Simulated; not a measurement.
# RhSnCu2S4, BLYP: a self-consistent calculation at fixed positions

Program: an electronic-structure code (development build), plane waves with its own PAW datasets. The cell is a known structure type with other elements put in, at an estimated volume. It was generated, and needn't be a real material.

## Input

Lengths are in Å, energies in eV and positions fractional. Keys for the starting density, mixing and convergence are left out.

```yaml
crystal:
  lattice:
    - [0.0, 5.466417, 0.0]
    - [5.466417, 0.0, 0.0]
    - [2.733208, 2.733208, -5.319661]
  atoms:
    - { symbol: Rh, position: [0.0, 0.0, 0.0] }
    - { symbol: Sn, position: [0.5, 0.5, 0.0] }
    - { symbol: Cu, position: [0.25, 0.75, 0.5] }
    - { symbol: Cu, position: [0.75, 0.25, 0.5] }
    - { symbol: S, position: [0.60342, 0.60342, 0.27356] }
    - { symbol: S, position: [0.39658, 0.87698, 0.72644] }
    - { symbol: S, position: [0.12302, 0.12302, 0.27356] }
    - { symbol: S, position: [0.87698, 0.39658, 0.72644] }
kpoints:
  mp_grid: { grid: [4, 4, 4], shift: [0.0, 0.0, 0.0] }
magnetization:
  spin_polarized: false
scf:
  occupations: { method: tetrahedron }
  lower_state_search: "off"
hamiltonian:
  pseudopotentials: { kind: paw }
  xc: blyp
basis:
  ecutwfc: 420
```

## Result

- Free energy: -29353.7481 eV per cell, -3669.2185 eV per atom (its zero depends on the PAW datasets)
- Valence electrons: 93
- k-points at the start of the run: 13
- Spin: not polarised

Electrons near each atom are the smooth valence density's integral over a sphere (radii in Å: Rh 1.40, Sn 1.40, Cu 1.40, S 1.32). The spheres may overlap, only waves up to 11 Å⁻¹ are summed, and the values aren't ionic charges.

| Atom | Electrons |
|---|---|
| Rh 1 | 16.09 |
| Sn 2 | 12.59 |
| Cu 3 | 18.85 |
| Cu 4 | 18.85 |
| S 5 | 5.50 |
| S 6 | 5.50 |
| S 7 | 5.50 |
| S 8 | 5.50 |

Long-wave Fourier components of the smooth valence density, as its integral over the cell times exp(-iG·r), in electrons:

| h k l | d, Å | Re | Im |
|---|---|---|---|
| 0 0 1 | 5.320 | -11.4 | 0.00 |
| 0 1 0 | 4.862 | 2.46 | 0.00 |
| 0 1 1 | 4.862 | 2.46 | 0.00 |
| 1 0 0 | 4.862 | 2.46 | 0.00 |
| 1 0 1 | 4.862 | 2.46 | 0.00 |
| 1 1 1 | 3.865 | -9.58 | 0.00 |
| 1 -1 0 | 3.865 | -9.58 | 0.00 |
| 1 1 0 | 3.127 | 49.1 | -11.1 |
| 1 1 2 | 3.127 | 49.1 | 11.1 |
| 1 -1 1 | 3.127 | 49.1 | -11.1 |
| 1 -1 -1 | 3.127 | 49.1 | 11.1 |
| 0 1 2 | 2.975 | 3.19 | 0.00 |
| 1 0 2 | 2.975 | 3.19 | 0.00 |
| 0 1 -1 | 2.975 | 3.19 | 0.00 |

This state isn't known to be the ground state.
